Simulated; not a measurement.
# Li3LuH4Rh, a composed functional: a self-consistent calculation at fixed positions

Program: an electronic-structure code (development build), plane waves with its own PAW datasets. The cell is a crystal's, with a point defect. It was generated, and needn't be a real material.

## Input

Lengths are in Å, energies in eV and positions fractional. Keys for the starting density, mixing and convergence are left out.

```yaml
crystal:
  lattice:
    - [0.017802, -0.001649, 4.393691]
    - [3.392178, -3.359629, 2.211833]
    - [3.384496, 3.369749, -2.1844]
  atoms:
    - { symbol: Li, position: [0.215081, 0.177388, 0.605441] }
    - { symbol: Lu, position: [0.40581, 0.389828, 0.175923] }
    - { symbol: Li, position: [0.781842, 0.815706, 0.387415] }
    - { symbol: Li, position: [0.604149, 0.599127, 0.811218] }
    - { symbol: H, position: [0.290835, 0.774761, 0.358208] }
    - { symbol: H, position: [0.062321, 0.636462, 0.766067] }
    - { symbol: H, position: [0.707073, 0.221145, 0.62667] }
    - { symbol: H, position: [0.944265, 0.345743, 0.234557] }
    - { symbol: Rh, position: [0.017452, 0.998533, 0.000173] }
kpoints:
  mp_grid: { grid: [5, 4, 4], shift: [0.5, 0.5, 0.5] }
magnetization:
  spin_polarized: false
scf:
  occupations: { method: fermi_dirac }
  lower_state_search: "off"
hamiltonian:
  pseudopotentials: { kind: paw }
  xc:
    exchange: { pbe: { weight: 1.0, kappa: 1.197, mu: 0.1232 } }
    correlation: pbe
basis:
  ecutwfc: 420
```

## Result

- Free energy: -21604.5090 eV per cell, -2400.5010 eV per atom (its zero depends on the PAW datasets)
- Energy extrapolated to zero smearing: -21604.4646 eV per cell
- Valence electrons: 55
- k-points at the start of the run: 40
- Spin: not polarised

Electrons near each atom are the smooth valence density's integral over a sphere (radii in Å: Li 1.40, Lu 1.40, H 0.66, Rh 1.40). The spheres may overlap, only waves up to 11 Å⁻¹ are summed, and the values aren't ionic charges.

| Atom | Electrons |
|---|---|
| Li 1 | 2.76 |
| Lu 2 | 22.93 |
| Li 3 | 2.75 |
| Li 4 | 2.74 |
| H 5 | 0.63 |
| H 6 | 0.60 |
| H 7 | 0.60 |
| H 8 | 0.64 |
| Rh 9 | 16.12 |

Long-wave Fourier components of the smooth valence density, as its integral over the cell times exp(-iG·r), in electrons:

| h k l | d, Å | Re | Im |
|---|---|---|---|
| 0 0 1 | 4.782 | 19.9 | -16.8 |
| 0 1 0 | 4.767 | -2.73 | -11.9 |
| 1 1 0 | 3.700 | 16.0 | 14.9 |
| 1 1 -1 | 3.680 | -1.25 | 10.6 |
| 1 0 0 | 3.677 | -3.27 | -10.8 |
| 1 0 -1 | 3.673 | 12.9 | -18.2 |
| 0 1 1 | 3.388 | -5.89 | 6.42 |
| 0 1 -1 | 3.364 | 12.6 | -15.6 |
| 1 1 1 | 2.502 | 26.7 | 1.70 |
| 1 2 0 | 2.499 | 12.4 | -13.4 |
| 1 0 1 | 2.490 | -4.47 | 5.64 |
| 1 2 -1 | 2.488 | 26.8 | -1.63 |
| 1 0 -2 | 2.486 | 25.9 | -5.80 |
| 1 1 -2 | 2.483 | -5.55 | -5.23 |

This state isn't known to be the ground state.
